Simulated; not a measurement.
# CdNZr3, r2SCAN: a self-consistent calculation at fixed positions

Program: an electronic-structure code (development build), plane waves with its own PAW datasets. The cell is a known structure type with other elements put in, at an estimated volume. It was generated, and needn't be a real material.

## Input

Lengths are in Å, energies in eV and positions fractional. Keys for the starting density, mixing and convergence are left out.

```yaml
crystal:
  lattice:
    - [4.272477, 0.0, 0.0]
    - [0.0, 4.272477, 0.0]
    - [0.0, 0.0, 4.272477]
  atoms:
    - { symbol: Cd, position: [0.0, 0.0, 0.0] }
    - { symbol: "N", position: [0.5, 0.5, 0.5] }
    - { symbol: Zr, position: [0.5, 0.5, 0.0] }
    - { symbol: Zr, position: [0.0, 0.5, 0.5] }
    - { symbol: Zr, position: [0.5, 0.0, 0.5] }
kpoints:
  mp_grid: { grid: [4, 4, 4], shift: [0.0, 0.0, 0.0] }
magnetization:
  spin_polarized: false
scf:
  occupations: { method: fermi_dirac }
  lower_state_search: "off"
hamiltonian:
  pseudopotentials: { kind: paw }
  xc: r2scan
basis:
  ecutwfc: 500
```

## Result

- Free energy: -21241.5132 eV per cell, -4248.3026 eV per atom (its zero depends on the PAW datasets)
- Energy extrapolated to zero smearing: -21241.4703 eV per cell
- Valence electrons: 61
- k-points at the start of the run: 10
- Spin: not polarised

Electrons near each atom are the smooth valence density's integral over a sphere (radii in Å: Cd 1.40, N 1.02, Zr 1.40). The spheres may overlap, only waves up to 11 Å⁻¹ are summed, and the values aren't ionic charges.

| Atom | Electrons |
|---|---|
| Cd 1 | 19.18 |
| N 2 | 5.30 |
| Zr 3 | 10.46 |
| Zr 4 | 10.46 |
| Zr 5 | 10.46 |

Long-wave Fourier components of the smooth valence density, as its integral over the cell times exp(-iG·r), in electrons:

| h k l | d, Å | Re | Im |
|---|---|---|---|
| 0 0 1 | 4.272 | 3.88 | 0.00 |
| 0 1 0 | 4.272 | 3.88 | 0.00 |
| 1 0 0 | 4.272 | 3.88 | 0.00 |
| 0 1 1 | 3.021 | 11.0 | 0.00 |
| 0 1 -1 | 3.021 | 11.0 | 0.00 |
| 1 0 1 | 3.021 | 11.0 | 0.00 |
| 1 0 -1 | 3.021 | 11.0 | 0.00 |
| 1 1 0 | 3.021 | 11.0 | 0.00 |
| 1 -1 0 | 3.021 | 11.0 | 0.00 |
| 1 1 1 | 2.467 | 22.2 | 0.00 |
| 1 1 -1 | 2.467 | 22.2 | 0.00 |
| 1 -1 1 | 2.467 | 22.2 | 0.00 |
| 1 -1 -1 | 2.467 | 22.2 | 0.00 |
| 0 0 2 | 2.136 | 23.1 | 0.00 |

This state isn't known to be the ground state.
